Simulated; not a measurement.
# I2C6N2H4, a composed functional: a self-consistent calculation at fixed positions

Program: an electronic-structure code (development build), plane waves with its own PAW datasets. The cell is strained, with displaced atoms. It was generated, and needn't be a real material.

## Input

Lengths are in Å, energies in eV and positions fractional. Keys for the starting density, mixing and convergence are left out.

```yaml
crystal:
  lattice:
    - [4.165564, 0.032903, -0.046963]
    - [-0.367829, 7.182934, -0.043983]
    - [-1.391083, -3.1406, 6.845779]
  atoms:
    - { symbol: I, position: [0.844492, 0.291865, 0.68423] }
    - { symbol: I, position: [0.18982, 0.705215, 0.336995] }
    - { symbol: C, position: [0.951623, 0.436582, 0.533244] }
    - { symbol: C, position: [0.023638, 0.556524, 0.446058] }
    - { symbol: "N", position: [0.627768, 0.092437, 0.897671] }
    - { symbol: "N", position: [0.40099, 0.922862, 0.123956] }
    - { symbol: C, position: [0.611767, 0.892204, 0.848698] }
    - { symbol: C, position: [0.397594, 0.112219, 0.165487] }
    - { symbol: H, position: [0.687806, 0.768356, 0.727999] }
    - { symbol: H, position: [0.320439, 0.216747, 0.26975] }
    - { symbol: C, position: [0.510035, 0.809044, 0.964511] }
    - { symbol: C, position: [0.509828, 0.189605, 0.027947] }
    - { symbol: H, position: [0.503069, 0.658213, 0.910278] }
    - { symbol: H, position: [0.528163, 0.345861, 0.072982] }
kpoints:
  mp_grid: { grid: [5, 3, 3], shift: [0.5, 0.0, 0.0] }
magnetization:
  spin_polarized: false
scf:
  occupations: { method: fermi_dirac }
  lower_state_search: "off"
hamiltonian:
  pseudopotentials: { kind: paw }
  xc: { exchange: { b88: 0.16, rpw86: 0.84 }, correlation: pbe }
basis:
  ecutwfc: 420
```

## Result

- Free energy: -17478.5795 eV per cell, -1248.4700 eV per atom (its zero depends on the PAW datasets)
- Energy extrapolated to zero smearing: -17478.5795 eV per cell
- Valence electrons: 72
- k-points at the start of the run: 23
- Spin: not polarised

Electrons near each atom are the smooth valence density's integral over a sphere (radii in Å: I 1.40, C 1.06, N 1.02, H 0.66). The spheres may overlap, only waves up to 11 Å⁻¹ are summed, and the values aren't ionic charges.

| Atom | Electrons |
|---|---|
| I 1 | 15.21 |
| I 2 | 15.43 |
| C 3 | 4.16 |
| C 4 | 4.36 |
| N 5 | 5.83 |
| N 6 | 5.59 |
| C 7 | 4.92 |
| C 8 | 4.99 |
| H 9 | 0.86 |
| H 10 | 1.04 |
| C 11 | 5.00 |
| C 12 | 5.27 |
| H 13 | 1.02 |
| H 14 | 0.97 |

Long-wave Fourier components of the smooth valence density, as the integral over the cell of the density times exp(-iG·r), in electrons:

| h k l | d, Å | Re | Im |
|---|---|---|---|
| 0 0 1 | 6.809 | -1.71 | 0.08 |
| 0 1 0 | 6.513 | 0.52 | -0.60 |
| 0 1 -1 | 6.191 | -1.03 | -1.57 |
| 1 0 0 | 4.048 | -1.29 | 0.40 |
| 0 1 1 | 3.946 | 34.8 | -1.82 |
| 1 0 -1 | 3.901 | 2.69 | 0.07 |
| 0 1 -2 | 3.733 | 21.1 | 3.14 |
| 1 -1 0 | 3.670 | -36.8 | 2.66 |
| 0 2 -1 | 3.586 | 16.4 | 2.13 |
| 1 1 -1 | 3.523 | -21.0 | 0.82 |
| 0 0 2 | 3.404 | -5.14 | 2.63 |
| 1 -1 1 | 3.268 | -4.30 | 0.63 |
| 0 2 0 | 3.256 | -16.0 | -0.65 |
| 1 1 0 | 3.245 | 1.86 | -1.35 |

This state isn't known to be the ground state.
